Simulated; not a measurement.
# Ga11, a composed functional: a self-consistent calculation at fixed positions

Program: an electronic-structure code (development build), plane waves with its own PAW datasets. The cell is a slab in vacuum. It was generated, and needn't be a real material.

## Input

Lengths are in Å, energies in eV and positions fractional. Keys for the starting density, mixing and convergence are left out.

```yaml
crystal:
  lattice:
    - [3.134554, 0.0, 0.0]
    - [-1.039139, -2.982241, 0.0]
    - [0.0, 0.0, 42.53139279]
  atoms:
    - { symbol: Ga, position: [0.650265, 0.616114, 0.19985238] }
    - { symbol: Ga, position: [0.266452, 0.247131, 0.25408107] }
    - { symbol: Ga, position: [0.758307, 0.718509, 0.31851946] }
    - { symbol: Ga, position: [0.231883, 0.23728, 0.3695] }
    - { symbol: Ga, position: [0.858108, 0.84534, 0.43794127] }
    - { symbol: Ga, position: [0.315776, 0.179488, 0.50437473] }
    - { symbol: Ga, position: [0.716226, 0.69117, 0.55477458] }
    - { symbol: Ga, position: [0.358504, 0.245932, 0.62846163] }
    - { symbol: Ga, position: [0.757052, 0.680258, 0.67754048] }
    - { symbol: Ga, position: [0.343658, 0.197857, 0.7494812] }
    - { symbol: Ga, position: [0.852315, 0.683383, 0.80014762] }
kpoints:
  mp_grid: { grid: [6, 6, 1], shift: [0.5, 0.0, 0.0] }
magnetization:
  spin_polarized: false
scf:
  occupations: { method: cold, width: 0.01 }
  lower_state_search: "off"
hamiltonian:
  pseudopotentials: { kind: paw }
  xc: { exchange: r2scan, correlation: pbesol }
efield:
  axis: 3
  dipole_correction: true
basis:
  ecutwfc: 500
```

## Result

- Free energy: -41743.5623 eV per cell, -3794.8693 eV per atom (its zero depends on the PAW datasets)
- Energy extrapolated to zero smearing: -41743.5624 eV per cell
- Valence electrons: 143
- k-points at the start of the run: 18
- Spin: not polarised

Electrons near each atom are the smooth valence density's integral over a sphere (radii in Å: Ga 1.40). The spheres may overlap, only waves up to 11 Å⁻¹ are summed, and the values aren't ionic charges.

| Atom | Electrons |
|---|---|
| Ga 1 | 11.67 |
| Ga 2 | 11.72 |
| Ga 3 | 11.73 |
| Ga 4 | 11.70 |
| Ga 5 | 11.62 |
| Ga 6 | 11.73 |
| Ga 7 | 11.71 |
| Ga 8 | 11.74 |
| Ga 9 | 11.74 |
| Ga 10 | 11.70 |
| Ga 11 | 11.68 |

Long-wave Fourier components of the smooth valence density, as its integral over the cell times exp(-iG·r), in electrons:

| h k l | d, Å | Re | Im |
|---|---|---|---|
| 0 0 1 | 42.531 | -58.4 | -0.45 |
| 0 0 2 | 21.266 | -32.3 | 0.32 |
| 0 0 3 | 14.177 | 0.44 | 1.51 |
| 0 0 4 | 10.633 | 17.8 | -3.14 |
| 0 0 5 | 8.506 | 12.1 | 1.77 |
| 0 0 6 | 7.089 | 6.67 | -0.57 |
| 0 0 7 | 6.076 | -26.9 | 4.37 |
| 0 0 8 | 5.316 | -5.45 | -9.43 |
| 0 0 9 | 4.726 | 19.5 | 8.55 |
| 0 0 10 | 4.253 | -7.23 | -4.31 |
| 0 0 11 | 3.866 | 10.4 | 4.34 |
| 0 0 12 | 3.544 | -0.49 | -7.14 |
| 0 0 13 | 3.272 | -11.8 | 5.64 |
| 0 0 14 | 3.038 | -7.51 | -0.79 |

This state isn't known to be the ground state.
